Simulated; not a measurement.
# Er2N2, r2SCAN: a self-consistent calculation at fixed positions

Program: an electronic-structure code (development build), plane waves with its own PAW datasets. The cell is a known structure type with other elements put in, at an estimated volume. It was generated, and needn't be a real material.

## Input

Lengths are in Å, energies in eV and positions fractional. Keys for the starting density, mixing and convergence are left out.

```yaml
crystal:
  lattice:
    - [4.70481437, 2.35240718, 2.35240718]
    - [2.35240718, 4.70481437, 2.35240718]
    - [2.35240718, 2.35240718, 4.70481437]
  atoms:
    - { symbol: Er, position: [0.0, 0.0, 0.0], spin: 3.0 }
    - { symbol: Er, position: [0.5, 0.5, 0.5], spin: -3.0 }
    - { symbol: "N", position: [0.25, 0.25, 0.25] }
    - { symbol: "N", position: [0.75, 0.75, 0.75] }
kpoints:
  mp_grid: { grid: [6, 6, 6], shift: [0.0, 0.0, 0.0] }
magnetization:
  spin_polarized: true
scf:
  occupations: { method: fermi_dirac, width: 0.0165 }
hamiltonian:
  pseudopotentials: { kind: paw }
  xc: r2scan
basis:
  ecutwfc: 500
```

## Result

- Free energy: -24976.5586 eV per cell, -6244.1397 eV per atom (its zero depends on the PAW datasets)
- Energy extrapolated to zero smearing: -24976.5585 eV per cell
- Valence electrons: 54
- k-points at the start of the run: 32
- Spin: collinear
- Total spin moment of the cell: about 0.0 μB

Electrons near each atom are the smooth valence density's integral over a sphere (radii in Å: Er 1.40, N 1.02). The spheres may overlap, only waves up to 11 Å⁻¹ are summed, and the values aren't ionic charges. The spin moments are the program's own, from other spheres that don't overlap.

| Atom | Electrons | Spin moment, μB |
|---|---|---|
| Er 1 | 20.18 | 2.96 |
| Er 2 | 20.18 | -2.96 |
| N 3 | 4.98 | 0.00 |
| N 4 | 4.98 | 0.00 |

Long-wave Fourier components of the smooth valence density, as its integral over the cell times exp(-iG·r), in electrons:

| h k l | d, Å | Re | Im |
|---|---|---|---|
| 1 0 1 | 2.716 | 20.4 | 0.00 |
| 1 1 0 | 2.716 | 20.4 | 0.00 |
| 0 1 1 | 2.716 | 20.4 | 0.00 |
| 2 2 2 | 2.716 | 20.4 | 0.00 |
| 2 1 1 | 2.352 | 29.4 | 0.00 |
| 1 1 2 | 2.352 | 29.4 | 0.00 |
| 1 2 1 | 2.352 | 29.4 | 0.00 |
| 0 1 -1 | 1.663 | 18.3 | 0.00 |
| 1 0 -1 | 1.663 | 18.3 | 0.00 |
| 1 -1 0 | 1.663 | 18.3 | 0.00 |
| 3 2 3 | 1.663 | 18.4 | 0.00 |
| 3 3 2 | 1.663 | 18.4 | 0.00 |
| 2 3 3 | 1.663 | 18.4 | 0.00 |
| 2 0 0 | 1.419 | 10.2 | 0.00 |

This state isn't known to be the ground state. An open f shell has many self-consistent states, and a run often ends in a higher one.
